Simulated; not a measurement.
# Ni2As2Ga, a composed functional: a self-consistent calculation at fixed positions

Program: an electronic-structure code (development build), plane waves with its own PAW datasets. The cell is a crystal's, with a point defect. It was generated, and needn't be a real material.

## Input

Lengths are in Å, energies in eV and positions fractional. Keys for the starting density, mixing and convergence are left out.

```yaml
crystal:
  lattice:
    - [1.936626, 3.334662, 0.012038]
    - [-1.959574, 3.347911, -0.024631]
    - [0.052385, -0.010387, 5.476557]
  atoms:
    - { symbol: Ni, position: [0.983853, 0.008123, 0.993104] }
    - { symbol: Ni, position: [0.006608, 0.001051, 0.498743] }
    - { symbol: As, position: [0.34282, 0.336722, 0.250796] }
    - { symbol: As, position: [0.659979, 0.669663, 0.747623] }
    - { symbol: Ga, position: [0.350818, 0.264824, 0.653459] }
kpoints:
  mp_grid: { grid: [5, 5, 4], shift: [0.0, 0.0, 0.0] }
magnetization:
  spin_polarized: false
scf:
  occupations: { method: tetrahedron }
  lower_state_search: "off"
hamiltonian:
  pseudopotentials: { kind: paw }
  xc: { exchange: r2scan, correlation: pbesol }
basis:
  ecutwfc: 500
```

## Result

- Free energy: -25232.4864 eV per cell, -5046.4973 eV per atom (its zero depends on the PAW datasets)
- Valence electrons: 79
- k-points at the start of the run: 51
- Spin: not polarised

Electrons near each atom are the smooth valence density's integral over a sphere (radii in Å: Ni 1.38, As 1.40, Ga 1.40). The spheres may overlap, only waves up to 11 Å⁻¹ are summed, and the values aren't ionic charges.

| Atom | Electrons |
|---|---|
| Ni 1 | 17.58 |
| Ni 2 | 17.98 |
| As 3 | 14.28 |
| As 4 | 14.75 |
| Ga 5 | 13.19 |

Long-wave Fourier components of the smooth valence density, as its integral over the cell times exp(-iG·r), in electrons:

| h k l | d, Å | Re | Im |
|---|---|---|---|
| 0 0 1 | 5.476 | -6.77 | 9.87 |
| 0 1 0 | 3.376 | 17.0 | -10.2 |
| 1 0 0 | 3.356 | 11.2 | -6.76 |
| 1 1 0 | 3.341 | 11.7 | 6.64 |
| 0 1 -1 | 2.897 | 10.2 | 4.26 |
| 1 0 1 | 2.880 | -7.62 | 2.23 |
| 1 1 -1 | 2.857 | -8.67 | 3.51 |
| 0 1 1 | 2.850 | -9.09 | 4.55 |
| 1 1 1 | 2.848 | 16.3 | -7.40 |
| 1 0 -1 | 2.843 | 13.5 | 9.60 |
| 0 0 2 | 2.738 | 4.18 | -7.01 |
| 0 1 -2 | 2.146 | 36.6 | -0.16 |
| 1 0 2 | 2.137 | 26.6 | 7.84 |
| 1 1 -2 | 2.122 | 26.6 | -8.11 |

This state isn't known to be the ground state.
